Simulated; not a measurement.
# CH3F, r2SCAN: a self-consistent calculation at fixed positions

Program: an electronic-structure code (development build), plane waves with its own PAW datasets. The system is an isolated atom, molecule or cluster in a periodic box.

## Input

Lengths are in Å, energies in eV and positions fractional. Keys for the starting density, mixing and convergence are left out.

```yaml
crystal:
  lattice:
    - [12.482674, 0.0, 0.0]
    - [0.0, 12.882801, 0.0]
    - [0.0, 0.0, 12.673217]
  atoms:
    - { symbol: C, position: [0.52577089, 0.519574725, 0.514502495] }
    - { symbol: H, position: [0.563063983, 0.528954104, 0.430366628] }
    - { symbol: H, position: [0.436936017, 0.532077838, 0.496575561] }
    - { symbol: H, position: [0.550238865, 0.576634781, 0.569633372] }
    - { symbol: F, position: [0.534972283, 0.423365219, 0.547672277] }
kpoints:
  mp_grid: { grid: [1, 1, 1], shift: [0.0, 0.0, 0.0] }
magnetization:
  spin_polarized: false
scf:
  occupations: { method: cold, width: 0.0278 }
  lower_state_search: "off"
hamiltonian:
  pseudopotentials: { kind: paw }
  xc: r2scan
basis:
  ecutwfc: 500
```

## Result

- Free energy: -1108.9041 eV per cell, -221.7808 eV per atom (its zero depends on the PAW datasets)
- Energy extrapolated to zero smearing: -1108.9041 eV per cell
- Valence electrons: 14
- k-points at the start of the run: 1
- Spin: not polarised

Electrons near each atom are the smooth valence density's integral over a sphere (radii in Å: C 1.06, H 0.66, F 0.96). The spheres may overlap, only waves up to 11 Å⁻¹ are summed, and the values aren't ionic charges.

| Atom | Electrons |
|---|---|
| C 1 | 4.99 |
| H 2 | 0.80 |
| H 3 | 0.84 |
| H 4 | 0.93 |
| F 5 | 6.92 |

Long-wave Fourier components of the smooth valence density, as its integral over the cell times exp(-iG·r), in electrons:

| h k l | d, Å | Re | Im |
|---|---|---|---|
| 0 1 0 | 12.883 | -12.7 | -2.01 |
| 0 0 1 | 12.673 | -13.2 | 2.40 |
| 1 0 0 | 12.483 | -13.3 | 2.44 |
| 0 1 1 | 9.034 | 12.8 | -0.19 |
| 0 1 -1 | 9.034 | 11.2 | 3.98 |
| 1 1 0 | 8.965 | 12.6 | -0.21 |
| 1 -1 0 | 8.965 | 11.5 | -4.15 |
| 1 0 1 | 8.893 | 12.0 | -4.58 |
| 1 0 -1 | 8.893 | 13.0 | 0.05 |
| 1 1 1 | 7.319 | -12.2 | 2.35 |
| 1 1 -1 | 7.319 | -11.5 | -2.02 |
| 1 -1 1 | 7.319 | -9.68 | 5.71 |
| 1 -1 -1 | 7.319 | -12.1 | 2.04 |
| 0 2 0 | 6.441 | 9.32 | 3.28 |

This state isn't known to be the ground state.
